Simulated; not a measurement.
# BPd3Tb, PBE: a self-consistent calculation at fixed positions

Program: an electronic-structure code (development build), plane waves with its own PAW datasets. The cell is a known structure type with other elements put in, then strained and with its atoms displaced. It was generated, and needn't be a real material.

## Input

Lengths are in Å, energies in eV and positions fractional. Keys for the starting density, mixing and convergence are left out.

```yaml
crystal:
  lattice:
    - [4.125319, 0.014102, -0.020285]
    - [0.014102, 4.082808, 0.050183]
    - [-0.020285, 0.050183, 4.114207]
  atoms:
    - { symbol: B, position: [0.501691, 0.500939, 0.510254] }
    - { symbol: Pd, position: [0.007156, 0.512456, 0.497577] }
    - { symbol: Pd, position: [0.502351, 0.98498, 0.501048] }
    - { symbol: Pd, position: [0.504552, 0.497549, 0.993439] }
    - { symbol: Tb, position: [0.003579, 0.008738, 0.983876] }
kpoints:
  mp_grid: { grid: [4, 5, 5], shift: [0.0, 0.5, 0.5] }
magnetization:
  spin_polarized: false
scf:
  occupations: { method: fermi_dirac }
  lower_state_search: "off"
hamiltonian:
  pseudopotentials: { kind: paw }
  xc: pbe
basis:
  ecutwfc: 420
```

## Result

- Free energy: -31014.9517 eV per cell, -6202.9903 eV per atom (its zero depends on the PAW datasets)
- Energy extrapolated to zero smearing: -31014.4983 eV per cell
- Valence electrons: 76
- k-points at the start of the run: 51
- Spin: not polarised

Electrons near each atom are the smooth valence density's integral over a sphere (radii in Å: B 1.15, Pd 1.40, Tb 1.40). The spheres may overlap, only waves up to 11 Å⁻¹ are summed, and the values aren't ionic charges.

| Atom | Electrons |
|---|---|
| B 1 | 3.59 |
| Pd 2 | 17.73 |
| Pd 3 | 17.76 |
| Pd 4 | 17.74 |
| Tb 5 | 17.09 |

Long-wave Fourier components of the smooth valence density, as its integral over the cell times exp(-iG·r), in electrons:

| h k l | d, Å | Re | Im |
|---|---|---|---|
| 1 0 0 | 4.125 | -1.88 | -0.32 |
| 0 0 1 | 4.113 | -1.94 | 2.04 |
| 0 1 0 | 4.082 | -1.90 | 1.45 |
| 0 1 1 | 2.933 | 1.36 | -1.96 |
| 1 0 -1 | 2.927 | 1.28 | 0.06 |
| 1 1 0 | 2.912 | 1.41 | -0.56 |
| 1 0 1 | 2.898 | 1.27 | 0.74 |
| 1 -1 0 | 2.891 | 1.36 | 0.73 |
| 0 1 -1 | 2.862 | 1.16 | -3.56 |
| 1 -1 -1 | 2.393 | 36.6 | -2.32 |
| 1 1 1 | 2.388 | 36.5 | 0.26 |
| 1 1 -1 | 2.365 | 35.9 | -2.70 |
| 1 -1 1 | 2.339 | 35.6 | 0.65 |
| 2 0 0 | 2.062 | 31.7 | -1.73 |

This state isn't known to be the ground state.
